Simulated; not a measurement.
# Ni6Sn6K2, a composed functional: a self-consistent calculation at fixed positions

Program: an electronic-structure code (development build), plane waves with its own PAW datasets. The cell is a crystal's, with a point defect. It was generated, and needn't be a real material.

## Input

Lengths are in Å, energies in eV and positions fractional. Keys for the starting density, mixing and convergence are left out.

```yaml
crystal:
  lattice:
    - [4.506244, -0.035505, -0.029061]
    - [-0.058336, 7.424558, -0.036568]
    - [-0.057796, -0.044263, 8.977836]
  atoms:
    - { symbol: Ni, position: [0.237549, 0.270468, 0.071065] }
    - { symbol: Ni, position: [0.758289, 0.746856, 0.912732] }
    - { symbol: Ni, position: [0.267169, 0.499038, 0.566473] }
    - { symbol: Ni, position: [0.274173, 0.962843, 0.587424] }
    - { symbol: Ni, position: [0.762319, 0.463974, 0.427136] }
    - { symbol: Ni, position: [0.744787, 0.051483, 0.410468] }
    - { symbol: Sn, position: [0.224165, 0.254956, 0.379328] }
    - { symbol: K, position: [0.762672, 0.713069, 0.614761] }
    - { symbol: Sn, position: [0.256898, 0.549029, 0.899091] }
    - { symbol: Sn, position: [0.264436, 0.957901, 0.880851] }
    - { symbol: Sn, position: [0.71169, 0.468133, 0.124179] }
    - { symbol: Sn, position: [0.778626, 0.053544, 0.11734] }
    - { symbol: K, position: [0.26574, 0.749999, 0.269124] }
    - { symbol: Sn, position: [0.738249, 0.286893, 0.742544] }
kpoints:
  mp_grid: { grid: [4, 3, 2], shift: [0.5, 0.0, 0.5] }
magnetization:
  spin_polarized: false
scf:
  occupations: { method: gaussian, width: 0.0955 }
  lower_state_search: "off"
hamiltonian:
  pseudopotentials: { kind: paw }
  xc: { exchange: { rpw86: 0.52, slater: 0.48 }, correlation: lyp }
basis:
  ecutwfc: 420
```

## Result

- Free energy: -73576.7492 eV per cell, -5255.4821 eV per atom (its zero depends on the PAW datasets)
- Energy extrapolated to zero smearing: -73576.7301 eV per cell
- Valence electrons: 210
- k-points at the start of the run: 12
- Spin: not polarised

Electrons near each atom are the smooth valence density's integral over a sphere (radii in Å: Ni 1.38, Sn 1.40, K 1.40). The spheres may overlap, only waves up to 11 Å⁻¹ are summed, and the values aren't ionic charges.

| Atom | Electrons |
|---|---|
| Ni 1 | 17.60 |
| Ni 2 | 17.52 |
| Ni 3 | 17.50 |
| Ni 4 | 17.25 |
| Ni 5 | 17.50 |
| Ni 6 | 17.37 |
| Sn 7 | 12.31 |
| K 8 | 8.10 |
| Sn 9 | 12.36 |
| Sn 10 | 12.27 |
| Sn 11 | 12.30 |
| Sn 12 | 12.27 |
| K 13 | 7.90 |
| Sn 14 | 12.07 |

Long-wave Fourier components of the smooth valence density, as its integral over the cell times exp(-iG·r), in electrons:

| h k l | d, Å | Re | Im |
|---|---|---|---|
| 0 0 1 | 8.977 | -8.95 | 0.69 |
| 0 1 0 | 7.424 | -8.86 | -13.9 |
| 0 1 -1 | 5.749 | 26.1 | 7.90 |
| 0 1 1 | 5.693 | -23.3 | 6.67 |
| 1 0 0 | 4.505 | -2.57 | -0.05 |
| 0 0 2 | 4.489 | 40.7 | 6.93 |
| 1 0 -1 | 4.048 | -11.9 | 4.67 |
| 1 0 1 | 4.006 | 15.4 | -2.42 |
| 1 -1 0 | 3.879 | 9.10 | 0.63 |
| 0 1 -2 | 3.858 | 5.37 | -3.43 |
| 1 1 0 | 3.825 | -6.89 | -4.34 |
| 0 1 2 | 3.824 | -19.2 | 2.17 |
| 0 2 0 | 3.712 | 27.2 | 6.90 |
| 1 -1 -1 | 3.568 | 11.9 | 6.98 |

This state isn't known to be the ground state.
